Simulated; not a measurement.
# Li2SnAg, PBE: a self-consistent calculation at fixed positions

Program: an electronic-structure code (development build), plane waves with its own PAW datasets. The cell is a known structure type with other elements put in, at an estimated volume. It was generated, and needn't be a real material.

## Input

Lengths are in Å, energies in eV and positions fractional. Keys for the starting density, mixing and convergence are left out.

```yaml
crystal:
  lattice:
    - [0.0, 3.29455, 3.29455]
    - [3.29455, 0.0, 3.29455]
    - [3.29455, 3.29455, 0.0]
  atoms:
    - { symbol: Li, position: [0.5, 0.5, 0.5] }
    - { symbol: Sn, position: [0.0, 0.0, 0.0] }
    - { symbol: Ag, position: [0.75, 0.75, 0.75] }
    - { symbol: Li, position: [0.25, 0.25, 0.25] }
kpoints:
  mp_grid: { grid: [5, 5, 5], shift: [0.0, 0.0, 0.0] }
magnetization:
  spin_polarized: false
scf:
  occupations: { method: gaussian, width: 0.0143 }
  lower_state_search: "off"
hamiltonian:
  pseudopotentials: { kind: paw }
  xc: pbe
basis:
  ecutwfc: 420
```

## Result

- Free energy: -14025.6748 eV per cell, -3506.4187 eV per atom (its zero depends on the PAW datasets)
- Energy extrapolated to zero smearing: -14025.6743 eV per cell
- Valence electrons: 39
- k-points at the start of the run: 10
- Spin: not polarised

Electrons near each atom are the smooth valence density's integral over a sphere (radii in Å: Li 1.40, Sn 1.40, Ag 1.40). The spheres may overlap, only waves up to 11 Å⁻¹ are summed, and the values aren't ionic charges.

| Atom | Electrons |
|---|---|
| Li 1 | 2.64 |
| Sn 2 | 12.29 |
| Ag 3 | 18.10 |
| Li 4 | 2.70 |

Long-wave Fourier components of the smooth valence density, as its integral over the cell times exp(-iG·r), in electrons:

| h k l | d, Å | Re | Im |
|---|---|---|---|
| 0 1 0 | 3.804 | 7.65 | 12.5 |
| 1 0 0 | 3.804 | 7.65 | 12.5 |
| 1 1 1 | 3.804 | 7.65 | -12.5 |
| 0 0 1 | 3.804 | 7.65 | 12.5 |
| 0 1 1 | 3.295 | -4.64 | 0.00 |
| 1 0 1 | 3.295 | -4.64 | 0.00 |
| 1 1 0 | 3.295 | -4.64 | 0.00 |
| 0 1 -1 | 2.330 | 19.5 | 0.00 |
| 1 0 -1 | 2.330 | 19.5 | 0.00 |
| 1 1 2 | 2.330 | 19.5 | 0.00 |
| 1 2 1 | 2.330 | 19.5 | 0.00 |
| 1 -1 0 | 2.330 | 19.5 | 0.00 |
| 2 1 1 | 2.330 | 19.5 | 0.00 |
| 0 2 1 | 1.987 | 3.66 | -6.75 |

This state isn't known to be the ground state.
